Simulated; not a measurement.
# Cs2Cu2S7Se, r2SCAN: a self-consistent calculation at fixed positions

Program: an electronic-structure code (development build), plane waves with its own PAW datasets. The cell is a crystal's, with a point defect. It was generated, and needn't be a real material.

## Input

Lengths are in Å, energies in eV and positions fractional. Keys for the starting density, mixing and convergence are left out.

```yaml
crystal:
  lattice:
    - [5.296385, -0.19007, -0.044147]
    - [-2.69185, 6.792093, 0.088626]
    - [-1.04704, -2.792546, 8.646433]
  atoms:
    - { symbol: Cs, position: [0.388355, 0.637494, 0.254024] }
    - { symbol: Cs, position: [0.609763, 0.345819, 0.76158] }
    - { symbol: Cu, position: [0.259675, 0.01394, 0.008366] }
    - { symbol: Cu, position: [0.717939, 0.974058, 0.981477] }
    - { symbol: S, position: [0.998511, 0.07459, 0.808909] }
    - { symbol: S, position: [0.018205, 0.928693, 0.199618] }
    - { symbol: S, position: [0.682845, 0.284777, 0.146251] }
    - { symbol: Se, position: [0.309857, 0.733711, 0.870535] }
    - { symbol: S, position: [0.075924, 0.199401, 0.36388] }
    - { symbol: S, position: [0.925109, 0.817005, 0.636095] }
    - { symbol: S, position: [0.741919, 0.257889, 0.347235] }
    - { symbol: S, position: [0.264349, 0.757008, 0.635211] }
kpoints:
  mp_grid: { grid: [4, 3, 2], shift: [0.0, 0.0, 0.0] }
magnetization:
  spin_polarized: false
scf:
  occupations: { method: fermi_dirac }
  lower_state_search: "off"
hamiltonian:
  pseudopotentials: { kind: paw }
  xc: r2scan
basis:
  ecutwfc: 500
```

## Result

- Free energy: -36457.9215 eV per cell, -3038.1601 eV per atom (its zero depends on the PAW datasets)
- Energy extrapolated to zero smearing: -36457.9205 eV per cell
- Valence electrons: 114
- k-points at the start of the run: 14
- Spin: not polarised

Electrons near each atom are the smooth valence density's integral over a sphere (radii in Å: Cs 1.40, Cu 1.40, S 1.32, Se 1.40). The spheres may overlap, only waves up to 11 Å⁻¹ are summed, and the values aren't ionic charges.

| Atom | Electrons |
|---|---|
| Cs 1 | 6.70 |
| Cs 2 | 6.70 |
| Cu 3 | 18.91 |
| Cu 4 | 18.91 |
| S 5 | 5.57 |
| S 6 | 5.46 |
| S 7 | 5.76 |
| Se 8 | 15.51 |
| S 9 | 5.66 |
| S 10 | 5.66 |
| S 11 | 5.87 |
| S 12 | 5.54 |

Long-wave Fourier components of the smooth valence density, as its integral over the cell times exp(-iG·r), in electrons:

| h k l | d, Å | Re | Im |
|---|---|---|---|
| 0 0 1 | 8.665 | 40.4 | 7.35 |
| 0 1 0 | 6.379 | 37.0 | 10.2 |
| 0 1 -1 | 6.090 | 48.2 | 5.25 |
| 1 -1 0 | 4.997 | -10.8 | 3.40 |
| 1 0 0 | 4.725 | -3.99 | -9.42 |
| 1 0 -1 | 4.616 | -16.3 | -3.29 |
| 0 1 1 | 4.526 | 18.5 | 8.80 |
| 1 -1 -1 | 4.338 | -7.54 | 7.87 |
| 0 0 2 | 4.332 | 11.3 | 12.4 |
| 1 -1 1 | 4.319 | -6.15 | -3.91 |
| 0 1 -2 | 4.226 | 32.7 | 2.03 |
| 1 0 1 | 3.799 | -4.47 | -8.41 |
| 1 0 -2 | 3.634 | -8.28 | 2.76 |
| 1 -2 0 | 3.441 | 20.5 | 6.80 |

This state isn't known to be the ground state.
